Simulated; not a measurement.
# Sr2F8Cu2, a composed functional: a self-consistent calculation at fixed positions

Program: an electronic-structure code (development build), plane waves with its own PAW datasets. The cell is a slab in vacuum. It was generated, and needn't be a real material.

## Input

Lengths are in Å, energies in eV and positions fractional. Keys for the starting density, mixing and convergence are left out.

```yaml
crystal:
  lattice:
    - [5.35444, 0.0, 0.0]
    - [0.020431, 5.581129, 0.0]
    - [0.0, 0.0, 12.452655]
  atoms:
    - { symbol: Sr, position: [0.416143, 0.424233, 0.136633] }
    - { symbol: Sr, position: [0.00775, 0.917629, 0.153194] }
    - { symbol: F, position: [0.098964, 0.602045, 0.257822] }
    - { symbol: F, position: [0.599241, 0.751139, 0.26403] }
    - { symbol: F, position: [0.782827, 0.238908, 0.266919] }
    - { symbol: F, position: [0.278812, 0.09413, 0.274359] }
    - { symbol: F, position: [0.767473, 0.597928, 0.044468] }
    - { symbol: F, position: [0.240198, 0.763501, 0.059773] }
    - { symbol: F, position: [0.099637, 0.286823, 0.044548] }
    - { symbol: F, position: [0.583366, 0.122727, 0.046936] }
    - { symbol: Cu, position: [0.968164, 0.400609, 0.353483] }
    - { symbol: Cu, position: [0.478685, 0.951366, 0.36069] }
kpoints:
  mp_grid: { grid: [4, 3, 1], shift: [0.5, 0.5, 0.0] }
magnetization:
  spin_polarized: false
scf:
  occupations: { method: fermi_dirac, width: 0.0589 }
  lower_state_search: "off"
hamiltonian:
  pseudopotentials: { kind: paw }
  xc:
    exchange: { pbe: { weight: 1.0, kappa: 1.256, mu: 0.2768 } }
    correlation: lda
basis:
  ecutwfc: 420
```

## Result

- Free energy: -27229.2311 eV per cell, -2269.1026 eV per atom (its zero depends on the PAW datasets)
- Energy extrapolated to zero smearing: -27229.1163 eV per cell
- Valence electrons: 114
- k-points at the start of the run: 6
- Spin: not polarised

Electrons near each atom are the smooth valence density's integral over a sphere (radii in Å: Sr 1.40, F 0.96, Cu 1.40). The spheres may overlap, only waves up to 11 Å⁻¹ are summed, and the values aren't ionic charges.

| Atom | Electrons |
|---|---|
| Sr 1 | 8.25 |
| Sr 2 | 8.50 |
| F 3 | 6.81 |
| F 4 | 6.76 |
| F 5 | 6.79 |
| F 6 | 6.84 |
| F 7 | 6.56 |
| F 8 | 6.81 |
| F 9 | 6.63 |
| F 10 | 6.60 |
| Cu 11 | 19.16 |
| Cu 12 | 19.25 |

Long-wave Fourier components of the smooth valence density, as the integral over the cell of the density times exp(-iG·r), in electrons:

| h k l | d, Å | Re | Im |
|---|---|---|---|
| 0 0 1 | 12.453 | 12.5 | -79.7 |
| 0 0 2 | 6.226 | -16.2 | 8.82 |
| 0 1 0 | 5.581 | 1.39 | -4.88 |
| 1 0 0 | 5.354 | 1.74 | -3.57 |
| 0 1 1 | 5.093 | -7.59 | 0.26 |
| 0 1 -1 | 5.093 | -1.97 | 4.37 |
| 1 0 1 | 4.919 | -1.01 | -5.20 |
| 1 0 -1 | 4.919 | 4.44 | -1.51 |
| 0 1 2 | 4.156 | 3.65 | 4.07 |
| 0 1 -2 | 4.156 | -8.00 | -5.33 |
| 0 0 3 | 4.151 | 40.0 | -14.8 |
| 1 0 2 | 4.060 | -7.63 | -1.61 |
| 1 0 -2 | 4.060 | 2.95 | 1.91 |
| 1 1 0 | 3.871 | -24.3 | -17.8 |

This state isn't known to be the ground state.
